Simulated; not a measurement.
# SmCl2, r2SCAN +U with spin-orbit coupling: a self-consistent calculation at fixed positions

Program: an electronic-structure code (development build), plane waves with its own PAW datasets. The cell is a known structure type with other elements put in, at an estimated volume. It was generated, and needn't be a real material.

## Input

Lengths are in Å, energies in eV and positions fractional. Keys for the starting density, mixing and convergence are left out.

```yaml
crystal:
  lattice:
    - [0.0, 3.46171536, 3.46171536]
    - [3.46171536, 0.0, 3.46171536]
    - [3.46171536, 3.46171536, 0.0]
  atoms:
    - { symbol: Sm, position: [0.0, 0.0, 0.0] }
    - { symbol: Cl, position: [0.25, 0.25, 0.25] }
    - { symbol: Cl, position: [0.75, 0.75, 0.75] }
kpoints:
  mp_grid: { grid: [5, 5, 5], shift: [0.0, 0.0, 0.0] }
magnetization:
  noncollinear: true
  spin_orbit: true
scf:
  occupations: { method: fermi_dirac }
hamiltonian:
  pseudopotentials: { kind: paw_fr }
  xc: r2scan
  hubbard:
    projectors: all-electron-ortho-atomic
    sites: [{ species: Sm, l: f, u: 5.66, j: 0.9 }]
basis:
  ecutwfc: 500
```

## Result

- Free energy: -10412.2959 eV per cell, -3470.7653 eV per atom (its zero depends on the PAW datasets)
- Energy extrapolated to zero smearing: -10412.2959 eV per cell
- Valence electrons: 30
- k-points at the start of the run: 10
- Spin: spinor wavefunctions, with every site's spin moment under 0.01 μB

Electrons near each atom are the smooth valence density's integral over a sphere (radii in Å: Sm 1.40, Cl 1.28). The spheres may overlap, only waves up to 11 Å⁻¹ are summed, and the values aren't ionic charges.

| Atom | Electrons |
|---|---|
| Sm 1 | 13.72 |
| Cl 2 | 6.28 |
| Cl 3 | 6.28 |

Eigenvalues of the Hubbard occupation matrices (spin and orbital together):

- Sm 1 4f: 0.00 0.00 0.00 0.00 0.00 0.00 0.01 0.01 1.00 1.00 1.00 1.00 1.00 1.00

Long-wave Fourier components of the smooth valence density, as the integral over the cell of the density times exp(-iG·r), in electrons:

| h k l | d, Å | Re | Im |
|---|---|---|---|
| 0 0 1 | 3.997 | 11.0 | 0.00 |
| 0 1 0 | 3.997 | 11.0 | 0.00 |
| 1 0 0 | 3.997 | 11.0 | 0.00 |
| 1 1 1 | 3.997 | 11.0 | 0.00 |
| 0 1 1 | 3.462 | 1.46 | 0.00 |
| 1 0 1 | 3.462 | 1.46 | 0.00 |
| 1 1 0 | 3.462 | 1.46 | 0.00 |
| 0 1 -1 | 2.448 | 12.1 | 0.00 |
| 1 0 -1 | 2.448 | 12.1 | 0.00 |
| 1 1 2 | 2.448 | 12.1 | 0.00 |
| 1 2 1 | 2.448 | 12.1 | 0.00 |
| 1 -1 0 | 2.448 | 12.1 | 0.00 |
| 2 1 1 | 2.448 | 12.1 | 0.00 |
| 0 1 2 | 2.087 | 5.70 | 0.00 |

A later search on this cell and these settings reached a state 1163 meV per atom lower, so the state above isn't the ground state. An open f shell has many self-consistent states, and a run often ends in a higher one.
